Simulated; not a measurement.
# Fe4Al2B4, r2SCAN: a self-consistent calculation at fixed positions

Program: an electronic-structure code (development build), plane waves with its own PAW datasets. The cell is a crystal's, with a point defect. It was generated, and needn't be a real material.

## Input

Lengths are in Å, energies in eV and positions fractional. Keys for the starting density, mixing and convergence are left out.

```yaml
crystal:
  lattice:
    - [2.951314, -0.016694, -0.027283]
    - [1.533753, -5.528156, -2.881444]
    - [0.053344, -0.015714, -5.705349]
  atoms:
    - { symbol: Fe, position: [0.150375, 0.714229, 0.144125] }
    - { symbol: Fe, position: [0.163742, 0.706187, 0.653243] }
    - { symbol: Al, position: [0.853399, 0.292938, 0.354541] }
    - { symbol: Fe, position: [0.84124, 0.292714, 0.856381] }
    - { symbol: Fe, position: [0.503846, 0.998747, 0.250145] }
    - { symbol: Al, position: [0.505558, 0.999564, 0.753135] }
    - { symbol: B, position: [0.697192, 0.584744, 0.460187] }
    - { symbol: B, position: [0.73089, 0.594105, 0.95555] }
    - { symbol: B, position: [0.290314, 0.418962, 0.047168] }
    - { symbol: B, position: [0.288995, 0.418024, 0.540399] }
kpoints:
  mp_grid: { grid: [6, 3, 4], shift: [0.0, 0.5, 0.5] }
magnetization:
  spin_polarized: false
scf:
  occupations: { method: fermi_dirac, width: 0.0291 }
  lower_state_search: "off"
hamiltonian:
  pseudopotentials: { kind: paw }
  xc: r2scan
basis:
  ecutwfc: 500
```

## Result

- Free energy: -19648.6907 eV per cell, -1964.8691 eV per atom (its zero depends on the PAW datasets)
- Energy extrapolated to zero smearing: -19648.6708 eV per cell
- Valence electrons: 82
- k-points at the start of the run: 36
- Spin: not polarised

Electrons near each atom are the smooth valence density's integral over a sphere (radii in Å: Fe 1.40, Al 1.40, B 1.15). The spheres may overlap, only waves up to 11 Å⁻¹ are summed, and the values aren't ionic charges.

| Atom | Electrons |
|---|---|
| Fe 1 | 16.43 |
| Fe 2 | 16.42 |
| Al 3 | 3.04 |
| Fe 4 | 16.36 |
| Fe 5 | 15.88 |
| Al 6 | 2.57 |
| B 7 | 3.43 |
| B 8 | 3.47 |
| B 9 | 3.46 |
| B 10 | 3.49 |

Long-wave Fourier components of the smooth valence density, as its integral over the cell times exp(-iG·r), in electrons:

| h k l | d, Å | Re | Im |
|---|---|---|---|
| 0 1 0 | 5.512 | -3.32 | 12.5 |
| 0 1 1 | 5.077 | 7.34 | -22.1 |
| 0 0 1 | 5.055 | 8.31 | -2.25 |
| 0 2 1 | 3.097 | -10.0 | -14.8 |
| 0 1 -1 | 3.082 | -9.66 | 7.99 |
| 1 1 0 | 2.858 | 9.56 | 8.19 |
| 0 1 2 | 2.852 | 17.2 | -1.28 |
| 1 0 0 | 2.842 | 5.76 | -8.63 |
| 0 2 0 | 2.756 | -15.2 | -4.60 |
| 1 1 1 | 2.641 | 10.4 | 12.0 |
| 1 0 -1 | 2.601 | 10.4 | -8.96 |
| 0 2 2 | 2.539 | -14.1 | 9.92 |
| 0 0 2 | 2.528 | -15.3 | -9.50 |
| 1 2 1 | 2.393 | -2.12 | -0.10 |

This state isn't known to be the ground state.
